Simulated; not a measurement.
# Cu2O12Te2Pd4, r2SCAN: a self-consistent calculation at fixed positions

Program: an electronic-structure code (development build), plane waves with its own PAW datasets. The cell is disordered. It was generated, and needn't be a real material.

## Input

Lengths are in Å, energies in eV and positions fractional. Keys for the starting density, mixing and convergence are left out.

```yaml
crystal:
  lattice:
    - [5.440967, -0.1646, -0.687737]
    - [0.639369, 6.375761, -0.372796]
    - [0.088152, 1.31224, 6.257036]
  atoms:
    - { symbol: Cu, position: [0.842757, 0.202114, 0.570045] }
    - { symbol: Cu, position: [0.390789, 0.02263, 0.029671] }
    - { symbol: O, position: [0.263339, 0.64106, 0.697071] }
    - { symbol: O, position: [0.208754, 0.649579, 0.961944] }
    - { symbol: O, position: [0.669083, 0.969702, 0.37949] }
    - { symbol: O, position: [0.799951, 0.09949, 0.928929] }
    - { symbol: O, position: [0.200871, 0.29431, 0.715412] }
    - { symbol: O, position: [0.762838, 0.857643, 0.087736] }
    - { symbol: O, position: [0.802871, 0.62287, 0.98345] }
    - { symbol: O, position: [0.511855, 0.694898, 0.043524] }
    - { symbol: Te, position: [0.603162, 0.34908, 0.147531] }
    - { symbol: Te, position: [0.057222, 0.336836, 0.023354] }
    - { symbol: O, position: [0.859269, 0.590324, 0.64586] }
    - { symbol: O, position: [0.182464, 0.998773, 0.718166] }
    - { symbol: O, position: [0.036565, 0.891651, 0.959663] }
    - { symbol: O, position: [0.526951, 0.27335, 0.747794] }
    - { symbol: Pd, position: [0.302576, 0.140263, 0.407064] }
    - { symbol: Pd, position: [0.033362, 0.782327, 0.385779] }
    - { symbol: Pd, position: [0.518756, 0.640167, 0.401773] }
    - { symbol: Pd, position: [0.60595, 0.869344, 0.722264] }
kpoints:
  mp_grid: { grid: [4, 3, 3], shift: [0.5, 0.5, 0.0] }
magnetization:
  spin_polarized: false
scf:
  occupations: { method: fermi_dirac }
  lower_state_search: "off"
hamiltonian:
  pseudopotentials: { kind: paw }
  xc: r2scan
basis:
  ecutwfc: 500
```

## Result

- Free energy: -61966.3151 eV per cell, -3098.3158 eV per atom (its zero depends on the PAW datasets)
- Energy extrapolated to zero smearing: -61966.0960 eV per cell
- Valence electrons: 214
- k-points at the start of the run: 18
- Spin: not polarised

Electrons near each atom are the smooth valence density's integral over a sphere (radii in Å: Cu 1.40, O 0.95, Te 1.40, Pd 1.40). The spheres may overlap, only waves up to 11 Å⁻¹ are summed, and the values aren't ionic charges.

| Atom | Electrons |
|---|---|
| Cu 1 | 18.31 |
| Cu 2 | 18.65 |
| O 3 | 5.36 |
| O 4 | 5.48 |
| O 5 | 5.53 |
| O 6 | 5.57 |
| O 7 | 5.43 |
| O 8 | 5.52 |
| O 9 | 5.61 |
| O 10 | 5.60 |
| Te 11 | 14.18 |
| Te 12 | 14.16 |
| O 13 | 5.42 |
| O 14 | 5.45 |
| O 15 | 5.43 |
| O 16 | 5.42 |
| Pd 17 | 17.30 |
| Pd 18 | 17.08 |
| Pd 19 | 17.20 |
| Pd 20 | 17.20 |

Long-wave Fourier components of the smooth valence density, as its integral over the cell times exp(-iG·r), in electrons:

| h k l | d, Å | Re | Im |
|---|---|---|---|
| 0 1 0 | 6.319 | 25.4 | 0.95 |
| 0 0 1 | 6.271 | 1.23 | 1.98 |
| 1 0 0 | 5.426 | -15.6 | 4.23 |
| 0 1 1 | 4.853 | 1.44 | 3.80 |
| 1 0 -1 | 4.391 | 0.55 | -14.6 |
| 1 1 0 | 4.324 | -10.6 | -12.3 |
| 0 1 -1 | 4.135 | -4.37 | -9.08 |
| 1 -1 0 | 3.936 | -2.08 | -0.28 |
| 1 0 1 | 3.865 | -9.83 | 2.31 |
| 1 -1 -1 | 3.665 | 13.9 | 6.86 |
| 1 1 1 | 3.571 | -15.3 | -7.97 |
| 1 1 -1 | 3.549 | -19.1 | 4.04 |
| 0 2 0 | 3.159 | -23.6 | -11.9 |
| 0 0 2 | 3.135 | 32.1 | -2.68 |

This state isn't known to be the ground state.
